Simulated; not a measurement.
# W2YCuO8F, PBE: a self-consistent calculation at fixed positions

Program: an electronic-structure code (development build), plane waves with its own PAW datasets. The cell is a crystal's, with a point defect. It was generated, and needn't be a real material.

## Input

Lengths are in Å, energies in eV and positions fractional. Keys for the starting density, mixing and convergence are left out.

```yaml
crystal:
  lattice:
    - [6.005266, -0.063797, -0.209069]
    - [-2.326148, 5.670556, 0.088772]
    - [-0.388224, -2.155546, 4.681962]
  atoms:
    - { symbol: W, position: [0.036915, 0.629995, 0.389988] }
    - { symbol: W, position: [0.37915, 0.590516, 0.862354] }
    - { symbol: "Y", position: [0.771321, 0.112913, 0.711992] }
    - { symbol: Cu, position: [0.205782, 0.099088, 0.139549] }
    - { symbol: O, position: [0.919921, 0.832218, 0.583888] }
    - { symbol: O, position: [0.78439, 0.362792, 0.07675] }
    - { symbol: O, position: [0.372159, 0.768625, 0.628944] }
    - { symbol: O, position: [0.261946, 0.420006, 0.098096] }
    - { symbol: O, position: [0.051645, 0.397574, 0.586288] }
    - { symbol: O, position: [0.233536, 0.838884, 0.17945] }
    - { symbol: O, position: [0.488824, 0.364622, 0.644049] }
    - { symbol: O, position: [0.677188, 0.839594, 0.091839] }
    - { symbol: F, position: [0.855936, 0.696547, 0.934505] }
kpoints:
  mp_grid: { grid: [4, 4, 4], shift: [0.5, 0.0, 0.0] }
magnetization:
  spin_polarized: false
scf:
  occupations: { method: fermi_dirac }
  lower_state_search: "off"
hamiltonian:
  pseudopotentials: { kind: paw }
  xc: pbe
basis:
  ecutwfc: 420
```

## Result

- Free energy: -36590.9487 eV per cell, -2814.6884 eV per atom (its zero depends on the PAW datasets)
- Energy extrapolated to zero smearing: -36590.8701 eV per cell
- Valence electrons: 113
- k-points at the start of the run: 32
- Spin: not polarised

Electrons near each atom are the smooth valence density's integral over a sphere (radii in Å: W 1.40, Y 1.40, Cu 1.40, O 0.95, F 0.96). The spheres may overlap, only waves up to 11 Å⁻¹ are summed, and the values aren't ionic charges.

| Atom | Electrons |
|---|---|
| W 1 | 13.43 |
| W 2 | 13.83 |
| Y 3 | 9.11 |
| Cu 4 | 18.93 |
| O 5 | 5.84 |
| O 6 | 5.84 |
| O 7 | 5.89 |
| O 8 | 5.75 |
| O 9 | 5.83 |
| O 10 | 5.73 |
| O 11 | 5.65 |
| O 12 | 5.73 |
| F 13 | 6.68 |

Long-wave Fourier components of the smooth valence density, as its integral over the cell times exp(-iG·r), in electrons:

| h k l | d, Å | Re | Im |
|---|---|---|---|
| 1 0 0 | 5.324 | 12.0 | -17.4 |
| 0 1 0 | 5.126 | -5.75 | 9.59 |
| 1 -1 0 | 4.999 | 4.11 | -0.61 |
| 0 0 1 | 4.669 | 13.2 | -1.47 |
| 0 1 -1 | 4.521 | 7.76 | 6.72 |
| 1 0 -1 | 4.111 | 8.50 | 7.68 |
| 1 -1 1 | 3.705 | -2.95 | -2.83 |
| 1 1 -1 | 3.235 | 12.4 | -29.9 |
| 1 -1 -1 | 3.179 | 32.5 | 1.11 |
| 1 0 1 | 3.114 | -21.8 | -15.7 |
| 1 1 0 | 3.062 | -0.76 | 1.34 |
| 2 -1 0 | 2.981 | -6.52 | -20.5 |
| 1 -2 1 | 2.903 | 12.6 | -25.1 |
| 0 1 1 | 2.899 | 1.14 | -13.3 |

This state isn't known to be the ground state.
